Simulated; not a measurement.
# NdRe, PBEsol: a self-consistent calculation at fixed positions

Program: an electronic-structure code (development build), plane waves with its own PAW datasets. The cell is a known structure type with other elements put in, at an estimated volume. It was generated, and needn't be a real material.

## Input

Lengths are in Å, energies in eV and positions fractional. Keys for the starting density, mixing and convergence are left out.

```yaml
crystal:
  lattice:
    - [0.0, 2.856605, 2.856605]
    - [2.856605, 0.0, 2.856605]
    - [2.856605, 2.856605, 0.0]
  atoms:
    - { symbol: Nd, position: [0.0, 0.0, 0.0] }
    - { symbol: Re, position: [0.5, 0.5, 0.5] }
kpoints:
  mp_grid: { grid: [6, 6, 6], shift: [0.0, 0.0, 0.0] }
magnetization:
  spin_polarized: false
scf:
  occupations: { method: fermi_dirac }
  lower_state_search: "off"
hamiltonian:
  pseudopotentials: { kind: paw }
  xc: pbesol
basis:
  ecutwfc: 420
```

## Result

- Free energy: -17969.9389 eV per cell, -8984.9694 eV per atom (its zero depends on the PAW datasets)
- Energy extrapolated to zero smearing: -17969.7900 eV per cell
- Valence electrons: 29
- k-points at the start of the run: 16
- Spin: not polarised

Electrons near each atom are the smooth valence density's integral over a sphere (radii in Å: Nd 1.40, Re 1.40). The spheres may overlap, only waves up to 11 Å⁻¹ are summed, and the values aren't ionic charges.

| Atom | Electrons |
|---|---|
| Nd 1 | 11.83 |
| Re 2 | 13.62 |

Long-wave Fourier components of the smooth valence density, as its integral over the cell times exp(-iG·r), in electrons:

| h k l | d, Å | Re | Im |
|---|---|---|---|
| 0 0 1 | 3.299 | -1.75 | 0.00 |
| 0 1 0 | 3.299 | -1.75 | 0.00 |
| 1 0 0 | 3.299 | -1.75 | 0.00 |
| 1 1 1 | 3.299 | -1.75 | 0.00 |
| 0 1 1 | 2.857 | 13.9 | 0.00 |
| 1 0 1 | 2.857 | 13.9 | 0.00 |
| 1 1 0 | 2.857 | 13.9 | 0.00 |
| 0 1 -1 | 2.020 | 7.79 | 0.00 |
| 1 0 -1 | 2.020 | 7.79 | 0.00 |
| 1 1 2 | 2.020 | 7.79 | 0.00 |
| 1 2 1 | 2.020 | 7.79 | 0.00 |
| 1 -1 0 | 2.020 | 7.79 | 0.00 |
| 2 1 1 | 2.020 | 7.79 | 0.00 |
| 0 1 2 | 1.723 | -1.41 | 0.00 |

This state isn't known to be the ground state.
